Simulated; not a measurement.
# Mo6S8, r2SCAN: a self-consistent calculation at fixed positions

Program: an electronic-structure code (development build), plane waves with its own PAW datasets. The cell is a known structure type with other elements put in, at an estimated volume. It was generated, and needn't be a real material.

## Input

Lengths are in Å, energies in eV and positions fractional. Keys for the starting density, mixing and convergence are left out.

```yaml
crystal:
  lattice:
    - [4.5983127, 2.65483296, 3.60028913]
    - [-4.5983127, 2.65483296, 3.60028913]
    - [0.0, -5.30967602, 3.60028913]
  atoms:
    - { symbol: Mo, position: [0.223, 0.4129, 0.5461] }
    - { symbol: Mo, position: [0.5461, 0.223, 0.4129] }
    - { symbol: Mo, position: [0.4129, 0.5461, 0.223] }
    - { symbol: Mo, position: [0.777, 0.5871, 0.4539] }
    - { symbol: Mo, position: [0.4539, 0.777, 0.5871] }
    - { symbol: Mo, position: [0.5871, 0.4539, 0.777] }
    - { symbol: S, position: [0.3792, 0.1274, 0.7447] }
    - { symbol: S, position: [0.7447, 0.3792, 0.1274] }
    - { symbol: S, position: [0.1274, 0.7447, 0.3792] }
    - { symbol: S, position: [0.6208, 0.8726, 0.2553] }
    - { symbol: S, position: [0.2553, 0.6208, 0.8726] }
    - { symbol: S, position: [0.8726, 0.2553, 0.6208] }
    - { symbol: S, position: [0.2137, 0.2137, 0.2137] }
    - { symbol: S, position: [0.7863, 0.7863, 0.7863] }
kpoints:
  mp_grid: { grid: [3, 3, 3], shift: [0.5, 0.5, 0.5] }
magnetization:
  spin_polarized: false
scf:
  occupations: { method: fermi_dirac }
  lower_state_search: "off"
hamiltonian:
  pseudopotentials: { kind: paw }
  xc: r2scan
basis:
  ecutwfc: 500
```

## Result

- Free energy: -37062.7416 eV per cell, -2647.3387 eV per atom (its zero depends on the PAW datasets)
- Energy extrapolated to zero smearing: -37062.5756 eV per cell
- Valence electrons: 132
- k-points at the start of the run: 6
- Spin: not polarised

Electrons near each atom are the smooth valence density's integral over a sphere (radii in Å: Mo 1.40, S 1.32). The spheres may overlap, only waves up to 11 Å⁻¹ are summed, and the values aren't ionic charges.

| Atom | Electrons |
|---|---|
| Mo 1 | 13.00 |
| Mo 2 | 13.00 |
| Mo 3 | 13.00 |
| Mo 4 | 13.00 |
| Mo 5 | 13.00 |
| Mo 6 | 13.00 |
| S 7 | 5.50 |
| S 8 | 5.50 |
| S 9 | 5.50 |
| S 10 | 5.50 |
| S 11 | 5.50 |
| S 12 | 5.50 |
| S 13 | 5.40 |
| S 14 | 5.40 |

Long-wave Fourier components of the smooth valence density, as its integral over the cell times exp(-iG·r), in electrons:

| h k l | d, Å | Re | Im |
|---|---|---|---|
| 0 0 1 | 6.410 | -38.0 | 0.00 |
| 1 0 0 | 6.410 | -38.0 | 0.00 |
| 0 1 0 | 6.410 | -38.0 | 0.00 |
| 0 1 -1 | 4.598 | 9.42 | 0.00 |
| 1 0 -1 | 4.598 | 9.42 | 0.00 |
| 1 -1 0 | 4.598 | 9.42 | 0.00 |
| 1 0 1 | 4.470 | 5.06 | 0.00 |
| 1 1 0 | 4.470 | 5.06 | 0.00 |
| 0 1 1 | 4.470 | 5.06 | 0.00 |
| 1 1 -1 | 3.736 | 4.42 | 0.00 |
| 1 -1 1 | 3.736 | 4.42 | 0.00 |
| 1 -1 -1 | 3.736 | 4.42 | 0.00 |
| 1 1 1 | 3.600 | 17.8 | 0.00 |
| 0 0 2 | 3.205 | -4.94 | 0.00 |

This state isn't known to be the ground state.
